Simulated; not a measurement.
# Nd2Ge6Cr2Ir2H6, PBE: a self-consistent calculation at fixed positions

Program: an electronic-structure code (development build), plane waves with its own PAW datasets. The cell is a stack of two films. It was generated, and needn't be a real material.

## Input

Lengths are in Å, energies in eV and positions fractional. Keys for the starting density, mixing and convergence are left out.

```yaml
crystal:
  lattice:
    - [7.688691, -0.090478, -0.165024]
    - [-1.630101, -5.08557, 0.085548]
    - [-0.143346, -0.066049, 6.784062]
  atoms:
    - { symbol: Nd, position: [0.817445, 0.110009, 0.502805] }
    - { symbol: Nd, position: [0.394985, 0.429699, 0.393968] }
    - { symbol: Ge, position: [0.434682, 0.944725, 0.357976] }
    - { symbol: Ge, position: [0.083558, 0.472099, 0.162437] }
    - { symbol: Ge, position: [0.6218, 0.25277, 0.108465] }
    - { symbol: Ge, position: [0.800272, 0.642135, 0.536197] }
    - { symbol: Ge, position: [0.629968, 0.826765, 0.106035] }
    - { symbol: Ge, position: [0.092123, 0.017702, 0.160759] }
    - { symbol: Cr, position: [0.111088, 0.774111, 0.469689] }
    - { symbol: Cr, position: [0.851514, 0.642621, 0.130188] }
    - { symbol: Ir, position: [0.92995, 0.744118, 0.876962] }
    - { symbol: Ir, position: [0.197925, 0.343361, 0.770299] }
    - { symbol: H, position: [0.042698, 0.464343, 0.918189] }
    - { symbol: H, position: [0.725531, 0.48609, 0.904054] }
    - { symbol: H, position: [0.364191, 0.46113, 0.902101] }
    - { symbol: H, position: [0.827603, 0.016239, 0.880833] }
    - { symbol: H, position: [0.146987, 0.005888, 0.864959] }
    - { symbol: H, position: [0.463284, 0.995831, 0.855891] }
kpoints:
  mp_grid: { grid: [3, 4, 3], shift: [0.0, 0.5, 0.5] }
magnetization:
  spin_polarized: false
scf:
  occupations: { method: fermi_dirac }
  lower_state_search: "off"
hamiltonian:
  pseudopotentials: { kind: paw }
  xc: pbe
basis:
  ecutwfc: 420
```

## Result

- Free energy: -71139.3447 eV per cell, -3952.1858 eV per atom (its zero depends on the PAW datasets)
- Energy extrapolated to zero smearing: -71138.7467 eV per cell
- Valence electrons: 180
- k-points at the start of the run: 18
- Spin: not polarised

Electrons near each atom are the smooth valence density's integral over a sphere (radii in Å: Nd 1.40, Ge 1.40, Cr 1.40, Ir 1.40, H 0.66). The spheres may overlap, only waves up to 11 Å⁻¹ are summed, and the values aren't ionic charges.

| Atom | Electrons |
|---|---|
| Nd 1 | 11.69 |
| Nd 2 | 11.72 |
| Ge 3 | 13.26 |
| Ge 4 | 13.34 |
| Ge 5 | 13.24 |
| Ge 6 | 13.42 |
| Ge 7 | 13.25 |
| Ge 8 | 13.26 |
| Cr 9 | 13.33 |
| Cr 10 | 15.70 |
| Ir 11 | 17.01 |
| Ir 12 | 16.01 |
| H 13 | 0.70 |
| H 14 | 0.68 |
| H 15 | 0.76 |
| H 16 | 0.60 |
| H 17 | 0.66 |
| H 18 | 0.49 |

Long-wave Fourier components of the smooth valence density, as its integral over the cell times exp(-iG·r), in electrons:

| h k l | d, Å | Re | Im |
|---|---|---|---|
| 1 0 0 | 7.346 | 28.1 | 9.40 |
| 0 0 1 | 6.778 | 4.97 | -34.5 |
| 0 1 0 | 5.104 | -6.12 | 20.7 |
| 1 0 -1 | 5.070 | 4.31 | -3.17 |
| 1 -1 0 | 4.922 | 9.99 | -17.2 |
| 1 0 1 | 4.898 | 12.9 | 24.3 |
| 0 1 1 | 4.117 | 1.29 | -12.2 |
| 1 -1 -1 | 4.066 | 12.0 | -18.6 |
| 0 1 -1 | 4.038 | -9.60 | 7.29 |
| 1 -1 1 | 3.904 | 0.91 | 13.7 |
| 1 1 0 | 3.712 | -31.2 | 21.4 |
| 2 0 0 | 3.673 | 1.36 | -9.93 |
| 2 -1 0 | 3.509 | 28.9 | -18.4 |
| 0 0 2 | 3.389 | 10.7 | -14.3 |

This state isn't known to be the ground state.
